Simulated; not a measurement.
# S4Cu2Sc2, PBEsol: a self-consistent calculation at fixed positions

Program: an electronic-structure code (development build), plane waves with its own PAW datasets. The cell is a slab in vacuum. It was generated, and needn't be a real material.

## Input

Lengths are in Å, energies in eV and positions fractional. Keys for the starting density, mixing and convergence are left out.

```yaml
crystal:
  lattice:
    - [6.183112, 0.0, 0.0]
    - [-0.037423, -3.692122, 0.0]
    - [0.0, 0.0, 22.50505658]
  atoms:
    - { symbol: S, position: [0.75805, 0.59862, 0.42315615] }
    - { symbol: S, position: [0.72835, 0.126619, 0.57530749] }
    - { symbol: S, position: [0.228641, 0.09493, 0.47438937] }
    - { symbol: S, position: [0.218435, 0.650564, 0.6205578] }
    - { symbol: Cu, position: [0.380941, 0.620428, 0.42543918] }
    - { symbol: Cu, position: [0.373328, 0.12039, 0.5760167] }
    - { symbol: Sc, position: [0.00299, 0.096642, 0.3794422] }
    - { symbol: Sc, position: [0.983204, 0.615679, 0.52766337] }
kpoints:
  mp_grid: { grid: [3, 5, 1], shift: [0.0, 0.0, 0.0] }
magnetization:
  spin_polarized: false
scf:
  occupations: { method: fermi_dirac }
hamiltonian:
  pseudopotentials: { kind: paw }
  xc: pbesol
basis:
  ecutwfc: 420
efield:
  axis: 3
  dipole_correction: true
```

## Result

- Free energy: -20945.0733 eV per cell, -2618.1342 eV per atom (its zero depends on the PAW datasets)
- Energy extrapolated to zero smearing: -20944.9675 eV per cell
- Valence electrons: 84
- k-points at the start of the run: 8
- Spin: not polarised

Electrons near each atom are the smooth valence density's integral over a sphere (radii in Å: S 1.32, Cu 1.40, Sc 1.40). The spheres may overlap, only waves up to 11 Å⁻¹ are summed, and the values aren't ionic charges.

| Atom | Electrons |
|---|---|
| S 1 | 5.33 |
| S 2 | 5.26 |
| S 3 | 5.46 |
| S 4 | 5.22 |
| Cu 5 | 18.49 |
| Cu 6 | 18.72 |
| Sc 7 | 9.44 |
| Sc 8 | 9.51 |

Long-wave Fourier components of the smooth valence density, as its integral over the cell times exp(-iG·r), in electrons:

| h k l | d, Å | Re | Im |
|---|---|---|---|
| 0 0 1 | 22.505 | -72.9 | -2.26 |
| 0 0 2 | 11.252 | 44.4 | 2.81 |
| 0 0 3 | 7.502 | -10.3 | -1.08 |
| 1 0 0 | 6.183 | -5.68 | -23.6 |
| 1 0 1 | 5.962 | 8.37 | 16.2 |
| 1 0 -1 | 5.962 | 3.25 | 24.7 |
| 0 0 4 | 5.626 | -17.2 | -2.12 |
| 1 0 2 | 5.419 | -8.40 | -6.98 |
| 1 0 -2 | 5.419 | -1.97 | -17.8 |
| 1 0 3 | 4.771 | 3.16 | 0.27 |
| 1 0 -3 | 4.771 | 0.48 | 4.74 |
| 0 0 5 | 4.501 | 31.8 | 5.27 |
| 1 0 4 | 4.161 | 7.27 | 2.37 |
| 1 0 -4 | 4.161 | 3.21 | 9.73 |

This state isn't known to be the ground state.
